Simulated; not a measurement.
# Ga2CdS4, a composed functional: a self-consistent calculation at fixed positions

Program: an electronic-structure code (development build), plane waves with its own PAW datasets. The cell is strained, with displaced atoms. It was generated, and needn't be a real material.

## Input

Lengths are in Å, energies in eV and positions fractional. Keys for the starting density, mixing and convergence are left out.

```yaml
crystal:
  lattice:
    - [0.03164, 5.929654, 0.111876]
    - [5.430984, 0.03164, 0.037292]
    - [2.697625, 2.879585, -5.168579]
  atoms:
    - { symbol: Ga, position: [0.546322, 0.499314, 0.979673] }
    - { symbol: Ga, position: [0.800433, 0.289957, 0.478331] }
    - { symbol: Cd, position: [0.989542, 0.970665, 0.997259] }
    - { symbol: S, position: [0.329439, 0.342818, 0.745605] }
    - { symbol: S, position: [0.566021, 0.124416, 0.311857] }
    - { symbol: S, position: [0.909002, 0.85719, 0.718506] }
    - { symbol: S, position: [0.11296, 0.636012, 0.32363] }
kpoints:
  mp_grid: { grid: [4, 4, 4], shift: [0.5, 0.5, 0.5] }
magnetization:
  spin_polarized: false
scf:
  occupations: { method: fermi_dirac }
  lower_state_search: "off"
hamiltonian:
  pseudopotentials: { kind: paw }
  xc: { exchange: { b88: 0.86, rpw86: 0.14 }, correlation: vwn5 }
basis:
  ecutwfc: 420
```

## Result

- Free energy: -19691.9304 eV per cell, -2813.1329 eV per atom (its zero depends on the PAW datasets)
- Energy extrapolated to zero smearing: -19691.9300 eV per cell
- Valence electrons: 70
- k-points at the start of the run: 32
- Spin: not polarised

Electrons near each atom are the smooth valence density's integral over a sphere (radii in Å: Ga 1.40, Cd 1.40, S 1.32). The spheres may overlap, only waves up to 11 Å⁻¹ are summed, and the values aren't ionic charges.

| Atom | Electrons |
|---|---|
| Ga 1 | 11.82 |
| Ga 2 | 11.97 |
| Cd 3 | 18.93 |
| S 4 | 5.28 |
| S 5 | 5.28 |
| S 6 | 5.38 |
| S 7 | 5.31 |

Long-wave Fourier components of the smooth valence density, as the integral over the cell of the density times exp(-iG·r), in electrons:

| h k l | d, Å | Re | Im |
|---|---|---|---|
| 1 0 0 | 5.245 | 10.9 | 12.1 |
| 0 0 1 | 5.240 | 12.3 | 0.93 |
| 1 0 1 | 5.077 | 4.14 | -5.10 |
| 0 1 0 | 4.847 | 3.43 | -7.55 |
| 0 1 1 | 4.796 | 6.96 | 11.8 |
| 1 1 1 | 4.025 | 16.0 | 2.81 |
| 1 -1 0 | 3.982 | 15.2 | -6.96 |
| 1 1 0 | 3.248 | 28.3 | 7.51 |
| 1 -1 -1 | 3.195 | 33.9 | -17.7 |
| 1 -1 1 | 3.146 | 33.1 | 9.04 |
| 1 1 2 | 3.139 | 30.3 | -8.85 |
| 1 0 -1 | 3.061 | 0.49 | -4.99 |
| 2 0 1 | 2.963 | 19.4 | -7.29 |
| 1 0 2 | 2.961 | 5.51 | 10.9 |

This state isn't known to be the ground state.
